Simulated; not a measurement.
# Ta2Ag2K4, LDA with spin-orbit coupling: a self-consistent calculation at fixed positions

Program: an electronic-structure code (development build), plane waves with its own PAW datasets. The cell is a known structure type with other elements put in, at an estimated volume. It was generated, and needn't be a real material.

## Input

Lengths are in Å, energies in eV and positions fractional. Keys for the starting density, mixing and convergence are left out.

```yaml
crystal:
  lattice:
    - [5.049475, 4.007065, 0.0]
    - [5.049475, -4.007065, 0.0]
    - [0.0, 0.0, -6.053632]
  atoms:
    - { symbol: Ta, position: [0.2302, 0.7698, 0.75] }
    - { symbol: Ta, position: [0.7698, 0.2302, 0.25] }
    - { symbol: Ag, position: [0.496, 0.496, 0.0] }
    - { symbol: Ag, position: [0.504, 0.504, 0.5] }
    - { symbol: K, position: [0.678, 0.976, 0.737] }
    - { symbol: K, position: [0.322, 0.024, 0.237] }
    - { symbol: K, position: [0.976, 0.678, 0.263] }
    - { symbol: K, position: [0.024, 0.322, 0.763] }
kpoints:
  mp_grid: { grid: [3, 3, 3], shift: [0.5, 0.5, 0.0] }
magnetization:
  noncollinear: true
  spin_orbit: true
scf:
  occupations: { method: fermi_dirac }
hamiltonian:
  pseudopotentials: { kind: paw_fr }
  xc: lda
basis:
  ecutwfc: 420
```

## Result

- Free energy: -40303.6231 eV per cell, -5037.9529 eV per atom (its zero depends on the PAW datasets)
- Energy extrapolated to zero smearing: -40303.4354 eV per cell
- Valence electrons: 100
- k-points at the start of the run: 8
- Spin: spinor wavefunctions, with every site's spin moment under 0.01 μB

Electrons near each atom are the smooth valence density's integral over a sphere (radii in Å: Ta 1.40, Ag 1.40, K 1.40). The spheres may overlap, only waves up to 11 Å⁻¹ are summed, and the values aren't ionic charges.

| Atom | Electrons |
|---|---|
| Ta 1 | 11.00 |
| Ta 2 | 11.00 |
| Ag 3 | 18.13 |
| Ag 4 | 18.13 |
| K 5 | 7.88 |
| K 6 | 7.88 |
| K 7 | 7.88 |
| K 8 | 7.88 |

Long-wave Fourier components of the smooth valence density, as its integral over the cell times exp(-iG·r), in electrons:

| h k l | d, Å | Re | Im |
|---|---|---|---|
| 0 1 0 | 6.278 | -23.3 | 0.00 |
| 1 0 0 | 6.278 | -23.3 | 0.00 |
| 1 1 0 | 5.050 | 36.6 | 0.00 |
| 0 1 1 | 4.358 | -8.29 | -1.89 |
| 0 1 -1 | 4.358 | 8.29 | -1.89 |
| 1 0 1 | 4.358 | 8.29 | -1.89 |
| 1 0 -1 | 4.358 | -8.29 | -1.89 |
| 1 -1 0 | 4.007 | 5.96 | 0.00 |
| 1 1 1 | 3.878 | 0.00 | -0.16 |
| 1 1 -1 | 3.878 | 0.00 | -0.16 |
| 1 -1 1 | 3.341 | -17.4 | 0.00 |
| 1 -1 -1 | 3.341 | 17.4 | 0.00 |
| 0 2 0 | 3.139 | 16.2 | 0.00 |
| 2 0 0 | 3.139 | 16.2 | 0.00 |

A later search on this cell and these settings reached a lower state, so the state above isn't the ground state.
